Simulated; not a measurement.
# Pt3Ho, r2SCAN: a self-consistent calculation at fixed positions

Program: an electronic-structure code (development build), plane waves with its own PAW datasets. The cell is a known structure type with other elements put in, at an estimated volume. It was generated, and needn't be a real material.

## Input

Lengths are in Å, energies in eV and positions fractional. Keys for the starting density, mixing and convergence are left out.

```yaml
crystal:
  lattice:
    - [4.065594, 0.0, 0.0]
    - [0.0, 4.065594, 0.0]
    - [0.0, 0.0, 4.065594]
  atoms:
    - { symbol: Pt, position: [0.0, 0.5, 0.5] }
    - { symbol: Pt, position: [0.5, 0.0, 0.5] }
    - { symbol: Pt, position: [0.5, 0.5, 0.0] }
    - { symbol: Ho, position: [0.0, 0.0, 0.0] }
kpoints:
  mp_grid: { grid: [5, 5, 5], shift: [0.0, 0.0, 0.0] }
magnetization:
  spin_polarized: false
scf:
  occupations: { method: gaussian, width: 0.0373 }
  lower_state_search: standard
hamiltonian:
  pseudopotentials: { kind: paw }
  xc: r2scan
basis:
  ecutwfc: 500
```

## Result

- Free energy: -48941.8386 eV per cell, -12235.4596 eV per atom (its zero depends on the PAW datasets)
- Energy extrapolated to zero smearing: -48941.8292 eV per cell
- Valence electrons: 75
- k-points at the start of the run: 63 (the crystal's symmetry wasn't imposed)
- Spin: not polarised

Electrons near each atom are the smooth valence density's integral over a sphere (radii in Å: Pt 1.40, Ho 1.40). The spheres may overlap, only waves up to 11 Å⁻¹ are summed, and the values aren't ionic charges.

| Atom | Electrons |
|---|---|
| Pt 1 | 17.07 |
| Pt 2 | 17.07 |
| Pt 3 | 17.07 |
| Ho 4 | 19.17 |

Long-wave Fourier components of the smooth valence density, as its integral over the cell times exp(-iG·r), in electrons:

| h k l | d, Å | Re | Im |
|---|---|---|---|
| 0 0 1 | 4.066 | 2.54 | 0.00 |
| 0 1 0 | 4.066 | 2.54 | 0.00 |
| 1 0 0 | 4.066 | 2.54 | 0.00 |
| 0 1 1 | 2.875 | 2.64 | 0.00 |
| 0 1 -1 | 2.875 | 2.64 | 0.00 |
| 1 0 1 | 2.875 | 2.64 | 0.00 |
| 1 0 -1 | 2.875 | 2.64 | 0.00 |
| 1 1 0 | 2.875 | 2.64 | 0.00 |
| 1 -1 0 | 2.875 | 2.64 | 0.00 |
| 1 1 1 | 2.347 | 35.6 | 0.00 |
| 1 1 -1 | 2.347 | 35.6 | 0.00 |
| 1 -1 1 | 2.347 | 35.6 | 0.00 |
| 1 -1 -1 | 2.347 | 35.6 | 0.00 |
| 0 0 2 | 2.033 | 29.2 | 0.00 |

This state isn't known to be the ground state.
